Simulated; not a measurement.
# Ag4Na4O4, a composed functional: a self-consistent calculation at fixed positions

Program: an electronic-structure code (development build), plane waves with its own PAW datasets. The cell matches entry 1509474 of the Crystallography Open Database, at 1.008 times its volume per atom.

## Input

Lengths are in Å, energies in eV and positions fractional. Keys for the starting density, mixing and convergence are left out.

```yaml
crystal:
  lattice:
    - [-4.7727743, 4.7727743, 2.31469527]
    - [4.7727743, -4.7727743, 2.31469527]
    - [4.7727743, 4.7727743, -2.31469527]
  atoms:
    - { symbol: Ag, position: [0.1558, 0.1558, 0.3116] }
    - { symbol: Ag, position: [0.1558, 0.8442, 0.0] }
    - { symbol: Ag, position: [0.8442, 0.8442, 0.6884] }
    - { symbol: Ag, position: [0.8442, 0.1558, 0.0] }
    - { symbol: Na, position: [0.5, 0.1595, 0.6595] }
    - { symbol: Na, position: [0.1595, 0.5, 0.6595] }
    - { symbol: Na, position: [0.5, 0.8405, 0.3405] }
    - { symbol: Na, position: [0.8405, 0.5, 0.3405] }
    - { symbol: O, position: [0.0, 0.3068, 0.3068] }
    - { symbol: O, position: [0.3068, 0.0, 0.3068] }
    - { symbol: O, position: [0.0, 0.6932, 0.6932] }
    - { symbol: O, position: [0.6932, 0.0, 0.6932] }
kpoints:
  mp_grid: { grid: [4, 4, 3], shift: [0.5, 0.5, 0.0] }
magnetization:
  spin_polarized: false
scf:
  occupations: { method: fermi_dirac }
  lower_state_search: "off"
hamiltonian:
  pseudopotentials: { kind: paw }
  xc: { exchange: { slater: 0.49, rpbe: 0.51 }, correlation: pbesol }
basis:
  ecutwfc: 420
```

## Result

- Free energy: -38185.5567 eV per cell, -3182.1297 eV per atom (its zero depends on the PAW datasets)
- Energy extrapolated to zero smearing: -38185.5564 eV per cell
- Valence electrons: 136
- k-points at the start of the run: 16
- Spin: not polarised

Electrons near each atom are the smooth valence density's integral over a sphere (radii in Å: Ag 1.40, Na 1.40, O 0.95). The spheres may overlap, only waves up to 11 Å⁻¹ are summed, and the values aren't ionic charges.

| Atom | Electrons |
|---|---|
| Ag 1 | 18.16 |
| Ag 2 | 18.16 |
| Ag 3 | 18.16 |
| Ag 4 | 18.16 |
| Na 5 | 8.43 |
| Na 6 | 8.43 |
| Na 7 | 8.43 |
| Na 8 | 8.43 |
| O 9 | 5.59 |
| O 10 | 5.59 |
| O 11 | 5.59 |
| O 12 | 5.59 |

Long-wave Fourier components of the smooth valence density, as the integral over the cell of the density times exp(-iG·r), in electrons:

| h k l | d, Å | Re | Im |
|---|---|---|---|
| 0 0 1 | 6.750 | -4.32 | 0.00 |
| 1 -1 0 | 6.750 | -4.32 | 0.00 |
| 1 -1 -1 | 4.773 | -12.4 | 0.00 |
| 1 -1 1 | 4.773 | -12.4 | 0.00 |
| 0 1 0 | 4.165 | 33.8 | 0.00 |
| 0 1 -1 | 4.165 | 33.8 | 0.00 |
| 1 0 0 | 4.165 | 33.8 | 0.00 |
| 1 0 -1 | 4.165 | 33.8 | 0.00 |
| 0 0 2 | 3.375 | -18.3 | 0.00 |
| 2 -2 0 | 3.375 | -18.3 | 0.00 |
| 2 -1 -1 | 3.138 | -8.10 | 0.00 |
| 0 1 1 | 3.138 | -8.10 | 0.00 |
| 0 1 -2 | 3.138 | -8.10 | 0.00 |
| 1 0 1 | 3.138 | -8.10 | 0.00 |

This state isn't known to be the ground state.
